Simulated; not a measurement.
# Eu2Os2O8, r2SCAN: a self-consistent calculation at fixed positions

Program: an electronic-structure code (development build), plane waves with its own PAW datasets. The cell is disordered. It was generated, and needn't be a real material.

## Input

Lengths are in Å, energies in eV and positions fractional. Keys for the starting density, mixing and convergence are left out.

```yaml
crystal:
  lattice:
    - [6.503885, -1.808465, -0.328766]
    - [0.389371, 4.80424, 0.289271]
    - [-1.012883, -0.406376, 6.120836]
  atoms:
    - { symbol: Eu, position: [0.586487, 0.577555, 0.977307] }
    - { symbol: Eu, position: [0.519269, 0.069318, 0.510203] }
    - { symbol: Os, position: [0.853734, 0.66046, 0.487943] }
    - { symbol: Os, position: [0.101427, 0.636927, 0.925823] }
    - { symbol: O, position: [0.934202, 0.398163, 0.1951] }
    - { symbol: O, position: [0.976557, 0.232851, 0.572532] }
    - { symbol: O, position: [0.159828, 0.685038, 0.335226] }
    - { symbol: O, position: [0.157082, 0.991751, 0.667177] }
    - { symbol: O, position: [0.806529, 0.037575, 0.24977] }
    - { symbol: O, position: [0.261216, 0.360968, 0.202142] }
    - { symbol: O, position: [0.109856, 0.099843, 0.362464] }
    - { symbol: O, position: [0.308434, 0.50111, 0.559784] }
kpoints:
  mp_grid: { grid: [3, 4, 3], shift: [0.5, 0.0, 0.5] }
magnetization:
  spin_polarized: false
scf:
  occupations: { method: fermi_dirac, width: 0.0134 }
  lower_state_search: standard
hamiltonian:
  pseudopotentials: { kind: paw }
  xc: r2scan
basis:
  ecutwfc: 500
```

## Result

- Free energy: -44856.6304 eV per cell, -3738.0525 eV per atom (its zero depends on the PAW datasets)
- Energy extrapolated to zero smearing: -44856.6257 eV per cell
- Valence electrons: 114
- k-points at the start of the run: 19
- Spin: not polarised

Electrons near each atom are the smooth valence density's integral over a sphere (radii in Å: Eu 1.40, Os 1.40, O 0.95). The spheres may overlap, only waves up to 11 Å⁻¹ are summed, and the values aren't ionic charges.

| Atom | Electrons |
|---|---|
| Eu 1 | 14.53 |
| Eu 2 | 14.51 |
| Os 3 | 14.25 |
| Os 4 | 14.15 |
| O 5 | 5.37 |
| O 6 | 5.32 |
| O 7 | 5.31 |
| O 8 | 5.38 |
| O 9 | 5.41 |
| O 10 | 5.36 |
| O 11 | 5.25 |
| O 12 | 5.36 |

Long-wave Fourier components of the smooth valence density, as its integral over the cell times exp(-iG·r), in electrons:

| h k l | d, Å | Re | Im |
|---|---|---|---|
| 1 0 0 | 6.507 | 13.6 | -3.51 |
| 0 0 1 | 6.098 | -17.5 | -7.75 |
| 1 0 -1 | 4.956 | -7.51 | 3.84 |
| 0 1 0 | 4.731 | -14.4 | 8.94 |
| 1 -1 0 | 4.249 | -2.40 | -4.32 |
| 1 0 1 | 4.072 | 0.58 | -6.85 |
| 0 1 -1 | 3.846 | -15.4 | 10.5 |
| 0 1 1 | 3.639 | -29.5 | 9.25 |
| 1 -1 -1 | 3.617 | -3.21 | 6.71 |
| 1 1 0 | 3.510 | -8.09 | 5.95 |
| 1 -1 1 | 3.369 | 12.4 | 4.82 |
| 1 1 -1 | 3.256 | 11.8 | -7.69 |
| 2 0 0 | 3.253 | 7.53 | -12.5 |
| 2 0 -1 | 3.135 | -7.49 | -26.5 |

This state isn't known to be the ground state.
